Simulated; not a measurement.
# MgB2, r2SCAN: a self-consistent calculation at fixed positions

Program: an electronic-structure code (development build), plane waves with its own PAW datasets. The cell is strained, with displaced atoms. It was generated, and needn't be a real material.

## Input

Lengths are in Å, energies in eV and positions fractional. Keys for the starting density, mixing and convergence are left out.

```yaml
crystal:
  lattice:
    - [1.558565, 2.63445, -0.037188]
    - [-1.511144, 2.607072, 0.000964]
    - [-0.043503, -0.023848, 3.538612]
  atoms:
    - { symbol: Mg, position: [0.985117, 0.977133, 0.031024] }
    - { symbol: B, position: [0.420796, 0.345736, 0.458935] }
    - { symbol: B, position: [0.630297, 0.724538, 0.447308] }
kpoints:
  mp_grid: { grid: [7, 7, 5], shift: [0.5, 0.0, 0.5] }
magnetization:
  spin_polarized: false
scf:
  occupations: { method: fermi_dirac }
  lower_state_search: "off"
hamiltonian:
  pseudopotentials: { kind: paw }
  xc: r2scan
basis:
  ecutwfc: 500
```

## Result

- Free energy: -2239.1972 eV per cell, -746.3991 eV per atom (its zero depends on the PAW datasets)
- Energy extrapolated to zero smearing: -2239.1906 eV per cell
- Valence electrons: 16
- k-points at the start of the run: 123
- Spin: not polarised

Electrons near each atom are the smooth valence density's integral over a sphere (radii in Å: Mg 1.40, B 1.15). The spheres may overlap, only waves up to 11 Å⁻¹ are summed, and the values aren't ionic charges.

| Atom | Electrons |
|---|---|
| Mg 1 | 9.50 |
| B 2 | 3.41 |
| B 3 | 3.42 |

Long-wave Fourier components of the smooth valence density, as its integral over the cell times exp(-iG·r), in electrons:

| h k l | d, Å | Re | Im |
|---|---|---|---|
| 0 0 1 | 3.538 | 3.99 | -2.60 |
| 1 0 0 | 2.669 | 4.75 | 0.96 |
| 0 1 0 | 2.628 | 5.79 | 1.16 |
| 1 1 0 | 2.620 | 5.96 | 1.81 |
| 1 0 -1 | 2.160 | 6.76 | 1.21 |
| 0 1 1 | 2.124 | 6.49 | -0.26 |
| 1 1 -1 | 2.119 | 5.67 | 2.26 |
| 1 0 1 | 2.102 | 6.95 | -0.45 |
| 0 1 -1 | 2.095 | 5.92 | 1.75 |
| 1 1 1 | 2.092 | 6.17 | 0.23 |
| 0 0 2 | 1.769 | 5.32 | -1.63 |
| 1 -1 0 | 1.534 | 4.76 | -0.22 |
| 2 1 0 | 1.530 | 4.42 | 1.50 |
| 1 2 0 | 1.507 | 4.11 | 1.83 |

This state isn't known to be the ground state.
